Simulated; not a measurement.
# Os2P4, r2SCAN: a self-consistent calculation at fixed positions

Program: an electronic-structure code (development build), plane waves with its own PAW datasets. The cell matches entry 9009916 of the Crystallography Open Database, at 0.984 times its volume per atom.

## Input

Lengths are in Å, energies in eV and positions fractional. Keys for the starting density, mixing and convergence are left out.

```yaml
crystal:
  lattice:
    - [5.074436, 0.0, 0.0]
    - [0.0, 5.871234, 0.0]
    - [0.0, 0.0, 2.902989]
  atoms:
    - { symbol: Os, position: [0.0, 0.0, 0.0] }
    - { symbol: Os, position: [0.5, 0.5, 0.5] }
    - { symbol: P, position: [0.1634, 0.3723, 0.0] }
    - { symbol: P, position: [0.8366, 0.6277, 0.0] }
    - { symbol: P, position: [0.6634, 0.1277, 0.5] }
    - { symbol: P, position: [0.3366, 0.8723, 0.5] }
kpoints:
  mp_grid: { grid: [4, 3, 6], shift: [0.5, 0.5, 0.5] }
magnetization:
  spin_polarized: false
scf:
  occupations: { method: cold, width: 0.2247 }
  lower_state_search: "off"
hamiltonian:
  pseudopotentials: { kind: paw }
  xc: r2scan
basis:
  ecutwfc: 500
```

## Result

- Free energy: -25835.5323 eV per cell, -4305.9220 eV per atom (its zero depends on the PAW datasets)
- Energy extrapolated to zero smearing: -25835.5323 eV per cell
- Valence electrons: 52
- k-points at the start of the run: 12
- Spin: not polarised

Electrons near each atom are the smooth valence density's integral over a sphere (radii in Å: Os 1.40, P 1.39). The spheres may overlap, only waves up to 11 Å⁻¹ are summed, and the values aren't ionic charges.

| Atom | Electrons |
|---|---|
| Os 1 | 15.45 |
| Os 2 | 15.45 |
| P 3 | 5.12 |
| P 4 | 5.12 |
| P 5 | 5.12 |
| P 6 | 5.12 |

Long-wave Fourier components of the smooth valence density, as its integral over the cell times exp(-iG·r), in electrons:

| h k l | d, Å | Re | Im |
|---|---|---|---|
| 1 1 0 | 3.839 | 18.6 | 0.00 |
| 1 -1 0 | 3.839 | 18.6 | 0.00 |
| 0 2 0 | 2.936 | 17.4 | 0.00 |
| 0 1 1 | 2.602 | 12.2 | 0.00 |
| 0 1 -1 | 2.602 | 12.2 | 0.00 |
| 1 2 0 | 2.541 | 3.65 | 0.00 |
| 1 -2 0 | 2.541 | -3.65 | 0.00 |
| 2 0 0 | 2.537 | 12.8 | 0.00 |
| 1 0 1 | 2.520 | 17.3 | 0.00 |
| 1 0 -1 | 2.520 | 17.3 | 0.00 |
| 2 1 0 | 2.329 | -2.09 | 0.00 |
| 2 -1 0 | 2.329 | 2.09 | 0.00 |
| 1 1 1 | 2.316 | -1.94 | 0.00 |
| 1 1 -1 | 2.316 | -1.94 | 0.00 |

This state isn't known to be the ground state.
